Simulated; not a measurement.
# Ag4Cl4, PBE: a self-consistent calculation at fixed positions

Program: an electronic-structure code (development build), plane waves with its own PAW datasets. The cell is strained, with displaced atoms. It was generated, and needn't be a real material.

## Input

Lengths are in Å, energies in eV and positions fractional. Keys for the starting density, mixing and convergence are left out.

```yaml
crystal:
  lattice:
    - [-2.551303, 2.833907, 5.532936]
    - [2.869875, -2.609868, 5.580203]
    - [2.881426, 2.892725, 0.135653]
  atoms:
    - { symbol: Ag, position: [0.000832, 0.993291, 0.988936] }
    - { symbol: Ag, position: [0.964956, 0.494537, 0.516766] }
    - { symbol: Ag, position: [0.484419, 0.983109, 0.497153] }
    - { symbol: Ag, position: [0.510685, 0.460898, 0.034664] }
    - { symbol: Cl, position: [0.245123, 0.25089, 0.039995] }
    - { symbol: Cl, position: [0.260988, 0.74745, 0.533102] }
    - { symbol: Cl, position: [0.748131, 0.265387, 0.517711] }
    - { symbol: Cl, position: [0.763782, 0.736897, 0.050519] }
kpoints:
  mp_grid: { grid: [3, 3, 5], shift: [0.5, 0.5, 0.0] }
magnetization:
  spin_polarized: false
scf:
  occupations: { method: fermi_dirac }
  lower_state_search: "off"
hamiltonian:
  pseudopotentials: { kind: paw }
  xc: pbe
basis:
  ecutwfc: 420
```

## Result

- Free energy: -34683.2949 eV per cell, -4335.4119 eV per atom (its zero depends on the PAW datasets)
- Energy extrapolated to zero smearing: -34683.2947 eV per cell
- Valence electrons: 104
- k-points at the start of the run: 23
- Spin: not polarised

Electrons near each atom are the smooth valence density's integral over a sphere (radii in Å: Ag 1.40, Cl 1.28). The spheres may overlap, only waves up to 11 Å⁻¹ are summed, and the values aren't ionic charges.

| Atom | Electrons |
|---|---|
| Ag 1 | 17.83 |
| Ag 2 | 17.93 |
| Ag 3 | 17.87 |
| Ag 4 | 17.88 |
| Cl 5 | 6.19 |
| Cl 6 | 6.20 |
| Cl 7 | 6.24 |
| Cl 8 | 6.21 |

Long-wave Fourier components of the smooth valence density, as its integral over the cell times exp(-iG·r), in electrons:

| h k l | d, Å | Re | Im |
|---|---|---|---|
| 0 1 0 | 6.353 | -0.80 | -2.19 |
| 1 0 0 | 6.279 | -0.07 | 3.08 |
| 1 1 0 | 5.547 | 0.57 | -4.90 |
| 0 0 1 | 4.076 | -0.56 | -2.07 |
| 1 -1 0 | 3.841 | -0.49 | -8.50 |
| 1 0 1 | 3.486 | 1.99 | 4.45 |
| 0 1 1 | 3.486 | -0.03 | -1.55 |
| 1 1 1 | 3.396 | 38.4 | 10.1 |
| 0 1 -1 | 3.377 | 1.61 | -5.90 |
| 1 0 -1 | 3.355 | 0.92 | -6.27 |
| 1 2 0 | 3.348 | 0.91 | -4.71 |
| 2 1 0 | 3.316 | 0.18 | -3.21 |
| 1 1 -1 | 3.183 | 35.9 | 8.86 |
| 0 2 0 | 3.176 | 35.7 | 11.0 |

This state isn't known to be the ground state.
